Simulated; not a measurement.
# P3RbSe2, PBE: a self-consistent calculation at fixed positions

Program: an electronic-structure code (development build), plane waves with its own PAW datasets. The cell is a known structure type with other elements put in, then strained and with its atoms displaced. It was generated, and needn't be a real material.

## Input

Lengths are in Å, energies in eV and positions fractional. Keys for the starting density, mixing and convergence are left out.

```yaml
crystal:
  lattice:
    - [6.016622, -0.018732, -0.053685]
    - [-3.024533, 5.397587, 0.230611]
    - [-0.045885, 0.201106, 5.118993]
  atoms:
    - { symbol: P, position: [0.45944, 0.990814, 0.022389] }
    - { symbol: P, position: [0.976745, 0.462705, 0.085474] }
    - { symbol: P, position: [0.537865, 0.561428, 0.008411] }
    - { symbol: Rb, position: [0.025598, 0.037291, 0.516071] }
    - { symbol: Se, position: [0.651671, 0.349603, 0.333171] }
    - { symbol: Se, position: [0.233878, 0.58423, 0.665158] }
kpoints:
  mp_grid: { grid: [4, 4, 4], shift: [0.5, 0.0, 0.0] }
magnetization:
  spin_polarized: false
scf:
  occupations: { method: fermi_dirac }
  lower_state_search: "off"
hamiltonian:
  pseudopotentials: { kind: paw }
  xc: pbe
basis:
  ecutwfc: 420
```

## Result

- Free energy: -16470.1099 eV per cell, -2745.0183 eV per atom (its zero depends on the PAW datasets)
- Energy extrapolated to zero smearing: -16470.0515 eV per cell
- Valence electrons: 56
- k-points at the start of the run: 32
- Spin: not polarised

Electrons near each atom are the smooth valence density's integral over a sphere (radii in Å: P 1.39, Rb 1.40, Se 1.40). The spheres may overlap, only waves up to 11 Å⁻¹ are summed, and the values aren't ionic charges.

| Atom | Electrons |
|---|---|
| P 1 | 3.95 |
| P 2 | 4.44 |
| P 3 | 4.18 |
| Rb 4 | 7.48 |
| Se 5 | 15.24 |
| Se 6 | 14.89 |

Long-wave Fourier components of the smooth valence density, as its integral over the cell times exp(-iG·r), in electrons:

| h k l | d, Å | Re | Im |
|---|---|---|---|
| 0 1 0 | 5.376 | -16.9 | -5.05 |
| 1 -1 0 | 5.261 | -9.51 | -1.22 |
| 1 0 0 | 5.239 | -3.42 | -3.18 |
| 0 0 1 | 5.107 | -10.5 | -1.76 |
| 0 1 1 | 3.854 | -12.3 | 2.34 |
| 1 -1 -1 | 3.766 | 16.8 | 1.17 |
| 1 0 1 | 3.698 | 14.3 | 9.27 |
| 1 0 -1 | 3.617 | -23.6 | -4.43 |
| 1 -1 1 | 3.571 | -19.4 | -0.41 |
| 0 1 -1 | 3.568 | 15.8 | 4.89 |
| 1 -2 0 | 3.086 | 23.0 | -1.65 |
| 1 1 0 | 3.072 | 17.5 | 6.02 |
| 2 -1 0 | 3.008 | 20.7 | 10.8 |
| 1 -2 -1 | 2.734 | -20.2 | -1.22 |

This state isn't known to be the ground state.
